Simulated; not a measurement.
# BeCl, r2SCAN: a self-consistent calculation at fixed positions

Program: an electronic-structure code (development build), plane waves with its own PAW datasets. The cell is a known structure type with other elements put in, then strained and with its atoms displaced. It was generated, and needn't be a real material.

## Input

Lengths are in Å, energies in eV and positions fractional. Keys for the starting density, mixing and convergence are left out.

```yaml
crystal:
  lattice:
    - [0.058783, 2.576042, 2.591392]
    - [2.614468, -0.031689, 2.681865]
    - [2.569654, 2.6217, 0.013125]
  atoms:
    - { symbol: Be, position: [0.974053, 0.981681, 0.032834] }
    - { symbol: Cl, position: [0.230431, 0.282463, 0.226885] }
kpoints:
  mp_grid: { grid: [6, 6, 6], shift: [0.5, 0.0, 0.0] }
magnetization:
  spin_polarized: false
scf:
  occupations: { method: gaussian, width: 0.1996 }
  lower_state_search: "off"
hamiltonian:
  pseudopotentials: { kind: paw }
  xc: r2scan
basis:
  ecutwfc: 500
```

## Result

- Free energy: -1176.0126 eV per cell, -588.0063 eV per atom (its zero depends on the PAW datasets)
- Energy extrapolated to zero smearing: -1175.9995 eV per cell
- Valence electrons: 9
- k-points at the start of the run: 108
- Spin: not polarised

Electrons near each atom are the smooth valence density's integral over a sphere (radii in Å: Be 1.31, Cl 1.28). The spheres may overlap, only waves up to 11 Å⁻¹ are summed, and the values aren't ionic charges.

| Atom | Electrons |
|---|---|
| Be 1 | 1.70 |
| Cl 2 | 6.28 |

Long-wave Fourier components of the smooth valence density, as its integral over the cell times exp(-iG·r), in electrons:

| h k l | d, Å | Re | Im |
|---|---|---|---|
| 0 1 0 | 3.068 | -0.24 | -3.31 |
| 1 1 1 | 3.020 | 0.22 | 3.46 |
| 0 0 1 | 2.998 | 0.91 | -3.46 |
| 1 0 0 | 2.930 | 0.79 | -3.24 |
| 1 1 0 | 2.628 | -2.55 | 0.34 |
| 1 0 1 | 2.614 | -2.44 | -0.80 |
| 0 1 1 | 2.561 | -2.46 | 0.15 |
| 0 1 -1 | 1.881 | 1.04 | -0.36 |
| 1 2 1 | 1.872 | 1.07 | -0.14 |
| 1 1 2 | 1.835 | 0.94 | 0.19 |
| 2 1 1 | 1.826 | 0.91 | 0.17 |
| 1 -1 0 | 1.824 | 0.87 | 0.29 |
| 1 0 -1 | 1.798 | 0.85 | -0.02 |
| 1 2 0 | 1.610 | 0.06 | 0.45 |

This state isn't known to be the ground state.
